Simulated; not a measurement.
# ReO6Eu2Ca, PBE: a self-consistent calculation at fixed positions

Program: an electronic-structure code (development build), plane waves with its own PAW datasets. The cell is a known structure type with other elements put in, then strained and with its atoms displaced. It was generated, and needn't be a real material.

## Input

Lengths are in Å, energies in eV and positions fractional. Keys for the starting density, mixing and convergence are left out.

```yaml
crystal:
  lattice:
    - [0.07666, 4.195624, 4.081681]
    - [4.172811, 0.109551, 4.048789]
    - [4.302496, 4.292418, -0.020134]
  atoms:
    - { symbol: Re, position: [0.001134, 0.996799, 0.999359] }
    - { symbol: O, position: [0.769957, 0.230998, 0.229775] }
    - { symbol: O, position: [0.231511, 0.764745, 0.235049] }
    - { symbol: O, position: [0.224886, 0.772594, 0.763032] }
    - { symbol: O, position: [0.774353, 0.227177, 0.767493] }
    - { symbol: O, position: [0.234441, 0.232245, 0.767125] }
    - { symbol: O, position: [0.761369, 0.775132, 0.23374] }
    - { symbol: Eu, position: [0.245948, 0.243571, 0.244803] }
    - { symbol: Eu, position: [0.753691, 0.749493, 0.7473] }
    - { symbol: Ca, position: [0.499121, 0.491625, 0.508779] }
kpoints:
  mp_grid: { grid: [4, 4, 4], shift: [0.0, 0.0, 0.0] }
magnetization:
  spin_polarized: false
scf:
  occupations: { method: fermi_dirac }
  lower_state_search: "off"
hamiltonian:
  pseudopotentials: { kind: paw }
  xc: pbe
basis:
  ecutwfc: 420
```

## Result

- Free energy: -33618.0699 eV per cell, -3361.8070 eV per atom (its zero depends on the PAW datasets)
- Energy extrapolated to zero smearing: -33617.1914 eV per cell
- Valence electrons: 95
- k-points at the start of the run: 36
- Spin: not polarised

Electrons near each atom are the smooth valence density's integral over a sphere (radii in Å: Re 1.40, O 0.95, Eu 1.40, Ca 1.40). The spheres may overlap, only waves up to 11 Å⁻¹ are summed, and the values aren't ionic charges.

| Atom | Electrons |
|---|---|
| Re 1 | 14.71 |
| O 2 | 5.69 |
| O 3 | 5.68 |
| O 4 | 5.70 |
| O 5 | 5.71 |
| O 6 | 5.73 |
| O 7 | 5.73 |
| Eu 8 | 14.59 |
| Eu 9 | 14.59 |
| Ca 10 | 8.97 |

Long-wave Fourier components of the smooth valence density, as its integral over the cell times exp(-iG·r), in electrons:

| h k l | d, Å | Re | Im |
|---|---|---|---|
| 0 0 1 | 4.888 | 7.29 | 0.48 |
| 1 1 1 | 4.856 | 5.88 | 0.09 |
| 1 0 0 | 4.743 | 8.15 | -0.12 |
| 0 1 0 | 4.692 | 8.22 | -0.19 |
| 0 1 1 | 4.195 | 4.18 | -1.11 |
| 1 0 1 | 4.185 | 4.17 | -0.23 |
| 1 1 0 | 4.075 | 4.17 | 0.22 |
| 1 1 2 | 3.039 | 24.7 | 0.78 |
| 1 0 -1 | 2.942 | 24.0 | -0.38 |
| 2 1 1 | 2.925 | 23.8 | 1.60 |
| 0 1 -1 | 2.915 | 23.8 | 0.25 |
| 1 2 1 | 2.904 | 23.6 | 2.29 |
| 1 -1 0 | 2.893 | 23.7 | -0.40 |
| 0 1 2 | 2.566 | -0.15 | 0.35 |

This state isn't known to be the ground state.
